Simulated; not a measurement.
# Rh6As3PYb, PBE: a self-consistent calculation at fixed positions

Program: an electronic-structure code (development build), plane waves with its own PAW datasets. The cell is a crystal's, with a point defect. It was generated, and needn't be a real material.

## Input

Lengths are in Å, energies in eV and positions fractional. Keys for the starting density, mixing and convergence are left out.

```yaml
crystal:
  lattice:
    - [7.183812, 0.01391, -0.024338]
    - [-3.579859, 6.184455, -0.005585]
    - [-0.012679, -0.01068, 3.743663]
  atoms:
    - { symbol: Rh, position: [0.197386, 0.794941, 0.507831] }
    - { symbol: Rh, position: [0.580974, 0.769427, 0.528524] }
    - { symbol: Rh, position: [0.203585, 0.391612, 0.450229] }
    - { symbol: As, position: [0.854042, 0.212874, 0.491144] }
    - { symbol: As, position: [0.379284, 0.212697, 0.605249] }
    - { symbol: As, position: [0.836909, 0.661601, 0.529742] }
    - { symbol: P, position: [0.335024, 0.66438, 0.933388] }
    - { symbol: Yb, position: [0.981836, 0.987206, 0.976784] }
    - { symbol: Rh, position: [0.497255, 0.4468, 0.021317] }
    - { symbol: Rh, position: [0.931434, 0.50319, 0.065502] }
    - { symbol: Rh, position: [0.523453, 0.054235, 0.002086] }
kpoints:
  mp_grid: { grid: [3, 3, 5], shift: [0.5, 0.5, 0.5] }
magnetization:
  spin_polarized: false
scf:
  occupations: { method: fermi_dirac }
  lower_state_search: "off"
hamiltonian:
  pseudopotentials: { kind: paw }
  xc: pbe
basis:
  ecutwfc: 420
```

## Result

- Free energy: -67540.7759 eV per cell, -6140.0705 eV per atom (its zero depends on the PAW datasets)
- Energy extrapolated to zero smearing: -67540.6478 eV per cell
- Valence electrons: 176
- k-points at the start of the run: 23
- Spin: not polarised

Electrons near each atom are the smooth valence density's integral over a sphere (radii in Å: Rh 1.40, As 1.40, P 1.39, Yb 1.40). The spheres may overlap, only waves up to 11 Å⁻¹ are summed, and the values aren't ionic charges.

| Atom | Electrons |
|---|---|
| Rh 1 | 16.64 |
| Rh 2 | 16.66 |
| Rh 3 | 16.87 |
| As 4 | 14.50 |
| As 5 | 14.90 |
| As 6 | 14.78 |
| P 7 | 5.42 |
| Yb 8 | 22.22 |
| Rh 9 | 16.75 |
| Rh 10 | 16.49 |
| Rh 11 | 16.30 |

Long-wave Fourier components of the smooth valence density, as its integral over the cell times exp(-iG·r), in electrons:

| h k l | d, Å | Re | Im |
|---|---|---|---|
| 1 0 0 | 6.224 | 4.51 | -1.15 |
| 1 -1 0 | 6.203 | 8.96 | -3.97 |
| 0 1 0 | 6.191 | -2.20 | 0.66 |
| 0 0 1 | 3.744 | -11.3 | 4.42 |
| 2 -1 0 | 3.592 | -4.89 | -2.39 |
| 1 1 0 | 3.585 | -5.79 | 7.62 |
| 1 -2 0 | 3.573 | -7.82 | 3.67 |
| 1 0 -1 | 3.220 | -1.71 | 17.4 |
| 0 1 -1 | 3.212 | 12.7 | -21.3 |
| 1 -1 -1 | 3.209 | -1.14 | -21.9 |
| 1 -1 1 | 3.201 | 11.1 | -5.17 |
| 1 0 1 | 3.196 | 1.78 | 3.25 |
| 0 1 1 | 3.195 | 8.40 | 1.38 |
| 2 0 0 | 3.112 | 25.3 | 18.0 |

This state isn't known to be the ground state.
